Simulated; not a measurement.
# Pt4Na2, PBE: a self-consistent calculation at fixed positions

Program: an electronic-structure code (development build), plane waves with its own PAW datasets. The cell is strained, with displaced atoms. It was generated, and needn't be a real material.

## Input

Lengths are in Å, energies in eV and positions fractional. Keys for the starting density, mixing and convergence are left out.

```yaml
crystal:
  lattice:
    - [0.023204, 3.934166, 3.80811]
    - [3.93969, 0.0405, 3.790814]
    - [3.90531, 3.88249, 0.07488]
  atoms:
    - { symbol: Pt, position: [0.501126, 0.49789, 0.506792] }
    - { symbol: Pt, position: [0.989025, 0.50419, 0.503986] }
    - { symbol: Pt, position: [0.498194, 0.500683, 0.998186] }
    - { symbol: Pt, position: [0.495679, 0.997464, 0.501983] }
    - { symbol: Na, position: [0.126813, 0.132399, 0.126407] }
    - { symbol: Na, position: [0.883841, 0.87402, 0.879545] }
kpoints:
  mp_grid: { grid: [4, 4, 4], shift: [0.0, 0.0, 0.0] }
magnetization:
  spin_polarized: false
scf:
  occupations: { method: fermi_dirac }
  lower_state_search: "off"
hamiltonian:
  pseudopotentials: { kind: paw }
  xc: pbe
basis:
  ecutwfc: 420
```

## Result

- Free energy: -53066.6774 eV per cell, -8844.4462 eV per atom (its zero depends on the PAW datasets)
- Energy extrapolated to zero smearing: -53066.6011 eV per cell
- Valence electrons: 90
- k-points at the start of the run: 36
- Spin: not polarised

Electrons near each atom are the smooth valence density's integral over a sphere (radii in Å: Pt 1.40, Na 1.40). The spheres may overlap, only waves up to 11 Å⁻¹ are summed, and the values aren't ionic charges.

| Atom | Electrons |
|---|---|
| Pt 1 | 16.92 |
| Pt 2 | 16.94 |
| Pt 3 | 16.96 |
| Pt 4 | 16.94 |
| Na 5 | 8.32 |
| Na 6 | 8.33 |

Long-wave Fourier components of the smooth valence density, as its integral over the cell times exp(-iG·r), in electrons:

| h k l | d, Å | Re | Im |
|---|---|---|---|
| 1 1 1 | 4.502 | 17.7 | 2.25 |
| 1 0 0 | 4.465 | -17.3 | 0.16 |
| 0 1 0 | 4.438 | -17.7 | 0.26 |
| 0 0 1 | 4.385 | -17.2 | 1.08 |
| 0 1 1 | 3.910 | -0.25 | -1.20 |
| 1 0 1 | 3.887 | 0.47 | -1.37 |
| 1 1 0 | 3.761 | -0.04 | -0.94 |
| 1 -1 0 | 2.761 | 12.7 | -1.29 |
| 1 1 2 | 2.753 | -12.6 | 0.57 |
| 2 1 1 | 2.736 | -12.5 | 0.92 |
| 1 2 1 | 2.731 | -12.5 | 1.35 |
| 1 0 -1 | 2.691 | 12.5 | -0.38 |
| 0 1 -1 | 2.671 | 12.4 | 0.38 |
| 1 2 2 | 2.362 | -24.8 | 0.70 |

This state isn't known to be the ground state.
